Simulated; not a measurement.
# Fe4Tm2, r2SCAN: a self-consistent calculation at fixed positions

Program: an electronic-structure code (development build), plane waves with its own PAW datasets. The cell is a known structure type with other elements put in, at an estimated volume. It was generated, and needn't be a real material.

## Input

Lengths are in Å, energies in eV and positions fractional. Keys for the starting density, mixing and convergence are left out.

```yaml
crystal:
  lattice:
    - [0.0, 3.600935, 3.600935]
    - [3.600935, 0.0, 3.600935]
    - [3.600935, 3.600935, 0.0]
  atoms:
    - { symbol: Fe, position: [0.625, 0.625, 0.625] }
    - { symbol: Fe, position: [0.125, 0.625, 0.625] }
    - { symbol: Fe, position: [0.625, 0.625, 0.125] }
    - { symbol: Fe, position: [0.625, 0.125, 0.625] }
    - { symbol: Tm, position: [0.0, 0.0, 0.0] }
    - { symbol: Tm, position: [0.25, 0.25, 0.25] }
kpoints:
  mp_grid: { grid: [4, 4, 4], shift: [0.0, 0.0, 0.0] }
magnetization:
  spin_polarized: false
scf:
  occupations: { method: fermi_dirac }
  lower_state_search: standard
hamiltonian:
  pseudopotentials: { kind: paw }
  xc: r2scan
basis:
  ecutwfc: 500
```

## Result

- Free energy: -43783.8465 eV per cell, -7297.3077 eV per atom (its zero depends on the PAW datasets)
- Energy extrapolated to zero smearing: -43783.3982 eV per cell
- Valence electrons: 110
- k-points at the start of the run: 36 (the crystal's symmetry wasn't imposed)
- Spin: not polarised

Electrons near each atom are the smooth valence density's integral over a sphere (radii in Å: Fe 1.40, Tm 1.40). The spheres may overlap, only waves up to 11 Å⁻¹ are summed, and the values aren't ionic charges.

| Atom | Electrons |
|---|---|
| Fe 1 | 15.79 |
| Fe 2 | 15.79 |
| Fe 3 | 15.79 |
| Fe 4 | 15.79 |
| Tm 5 | 21.06 |
| Tm 6 | 21.06 |

Long-wave Fourier components of the smooth valence density, as its integral over the cell times exp(-iG·r), in electrons:

| h k l | d, Å | Re | Im |
|---|---|---|---|
| 0 0 1 | 4.158 | -0.40 | 0.40 |
| 0 1 0 | 4.158 | -0.40 | 0.40 |
| 1 0 0 | 4.158 | -0.40 | 0.40 |
| 1 1 1 | 4.158 | -0.40 | -0.40 |
| 0 1 -1 | 2.546 | 28.3 | 0.00 |
| 1 0 -1 | 2.546 | 28.3 | 0.00 |
| 1 1 2 | 2.546 | 28.3 | 0.00 |
| 1 -1 0 | 2.546 | 28.3 | 0.00 |
| 1 2 1 | 2.546 | 28.3 | 0.00 |
| 2 1 1 | 2.546 | 28.3 | 0.00 |
| 0 1 2 | 2.171 | 25.3 | 25.3 |
| 0 2 1 | 2.171 | 25.3 | 25.3 |
| 1 0 2 | 2.171 | 25.3 | 25.3 |
| 1 1 -1 | 2.171 | 25.3 | -25.3 |

This state isn't known to be the ground state.
